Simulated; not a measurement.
# LiS2Cr, PBE: a self-consistent calculation at fixed positions

Program: an electronic-structure code (development build), plane waves with its own PAW datasets. The cell is a known structure type with other elements put in, then strained and with its atoms displaced. It was generated, and needn't be a real material.

## Input

Lengths are in Å, energies in eV and positions fractional. Keys for the starting density, mixing and convergence are left out.

```yaml
crystal:
  lattice:
    - [3.452628, 0.006371, 0.005679]
    - [-1.720797, 2.968678, -0.003252]
    - [-1.714036, 0.986559, 6.32359]
  atoms:
    - { symbol: Li, position: [0.524358, 0.529736, 0.480668] }
    - { symbol: S, position: [0.286036, 0.803614, 0.79157] }
    - { symbol: S, position: [0.7119, 0.287261, 0.196047] }
    - { symbol: Cr, position: [0.946656, 0.988171, 0.005803] }
kpoints:
  mp_grid: { grid: [6, 6, 3], shift: [0.5, 0.0, 0.0] }
magnetization:
  spin_polarized: false
scf:
  occupations: { method: fermi_dirac }
  lower_state_search: "off"
hamiltonian:
  pseudopotentials: { kind: paw }
  xc: pbe
basis:
  ecutwfc: 420
```

## Result

- Free energy: -5389.2150 eV per cell, -1347.3038 eV per atom (its zero depends on the PAW datasets)
- Energy extrapolated to zero smearing: -5389.1184 eV per cell
- Valence electrons: 29
- k-points at the start of the run: 54
- Spin: not polarised

Electrons near each atom are the smooth valence density's integral over a sphere (radii in Å: Li 1.40, S 1.32, Cr 1.40). The spheres may overlap, only waves up to 11 Å⁻¹ are summed, and the values aren't ionic charges.

| Atom | Electrons |
|---|---|
| Li 1 | 2.51 |
| S 2 | 5.43 |
| S 3 | 5.53 |
| Cr 4 | 13.71 |

Long-wave Fourier components of the smooth valence density, as the integral over the cell of the density times exp(-iG·r), in electrons:

| h k l | d, Å | Re | Im |
|---|---|---|---|
| 0 0 1 | 6.327 | 13.0 | -0.64 |
| 0 0 2 | 3.163 | 6.66 | -0.62 |
| 1 0 0 | 2.955 | 5.80 | 3.37 |
| 1 -1 -1 | 2.943 | 6.50 | 2.73 |
| 0 1 0 | 2.936 | 7.73 | 0.95 |
| 1 0 -1 | 2.850 | 5.30 | 3.01 |
| 1 -1 0 | 2.846 | 5.97 | 1.01 |
| 0 1 1 | 2.836 | 6.42 | 1.37 |
| 1 0 1 | 2.533 | 12.7 | 2.55 |
| 1 -1 -2 | 2.521 | 12.6 | 3.05 |
| 0 1 -1 | 2.519 | 13.1 | -0.68 |
| 1 -1 1 | 2.348 | 4.65 | 1.04 |
| 1 0 -2 | 2.346 | 4.54 | 3.82 |
| 0 1 2 | 2.340 | 4.36 | 0.34 |

This state isn't known to be the ground state. Spin polarisation was switched off, and a magnetic state may lie much lower.
